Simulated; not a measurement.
# Te2Tm2, PBE: a self-consistent calculation at fixed positions

Program: an electronic-structure code (development build), plane waves with its own PAW datasets. The cell matches entry 1540127 of the Crystallography Open Database, at 0.989 times its volume per atom.

## Input

Lengths are in Å, energies in eV and positions fractional. Keys for the starting density, mixing and convergence are left out.

```yaml
crystal:
  lattice:
    - [0.0, 6.02687688, 6.02687688]
    - [3.01343844, 0.0, 3.01343844]
    - [3.01343844, 3.01343844, 0.0]
  atoms:
    - { symbol: Te, position: [0.0, 0.0, 0.0] }
    - { symbol: Te, position: [0.5, 0.0, 0.0] }
    - { symbol: Tm, position: [0.25, 0.5, 0.5], spin: 2.0 }
    - { symbol: Tm, position: [0.75, 0.5, 0.5], spin: 2.0 }
kpoints:
  mp_grid: { grid: [3, 5, 5], shift: [0.0, 0.5, 0.5] }
magnetization:
  spin_polarized: true
scf:
  occupations: { method: fermi_dirac }
hamiltonian:
  pseudopotentials: { kind: paw }
  xc: pbe
basis:
  ecutwfc: 420
```

## Result

- Free energy: -39789.1280 eV per cell, -9947.2820 eV per atom (its zero depends on the PAW datasets)
- Energy extrapolated to zero smearing: -39788.9148 eV per cell
- Valence electrons: 78
- k-points at the start of the run: 24
- Spin: collinear
- Total spin moment of the cell: about 2.3 μB

Electrons near each atom are the smooth valence density's integral over a sphere (radii in Å: Te 1.40, Tm 1.40). The spheres may overlap, only waves up to 11 Å⁻¹ are summed, and the values aren't ionic charges. The spin moments are the program's own, from other spheres that don't overlap.

| Atom | Electrons | Spin moment, μB |
|---|---|---|
| Te 1 | 14.34 | 0.00 |
| Te 2 | 14.34 | 0.00 |
| Tm 3 | 20.96 | 1.20 |
| Tm 4 | 20.96 | 1.20 |

Long-wave Fourier components of the smooth valence density, as its integral over the cell times exp(-iG·r), in electrons:

| h k l | d, Å | Re | Im |
|---|---|---|---|
| 0 0 1 | 3.480 | -12.8 | 0.00 |
| 0 1 0 | 3.480 | -12.8 | 0.00 |
| 2 0 0 | 3.480 | -12.8 | 0.00 |
| 2 1 1 | 3.480 | -12.8 | 0.00 |
| 0 1 1 | 3.013 | 50.6 | 0.00 |
| 2 0 1 | 3.013 | 50.6 | 0.00 |
| 2 1 0 | 3.013 | 50.6 | 0.00 |
| 0 1 -1 | 2.131 | 37.7 | 0.00 |
| 2 0 -1 | 2.131 | 37.7 | 0.00 |
| 2 1 2 | 2.131 | 37.7 | 0.00 |
| 2 -1 0 | 2.131 | 37.7 | 0.00 |
| 2 2 1 | 2.131 | 37.7 | 0.00 |
| 4 1 1 | 2.131 | 37.7 | 0.00 |
| 0 1 2 | 1.817 | -10.8 | 0.00 |

This state isn't known to be the ground state. An open f shell has many self-consistent states, and a run often ends in a higher one.
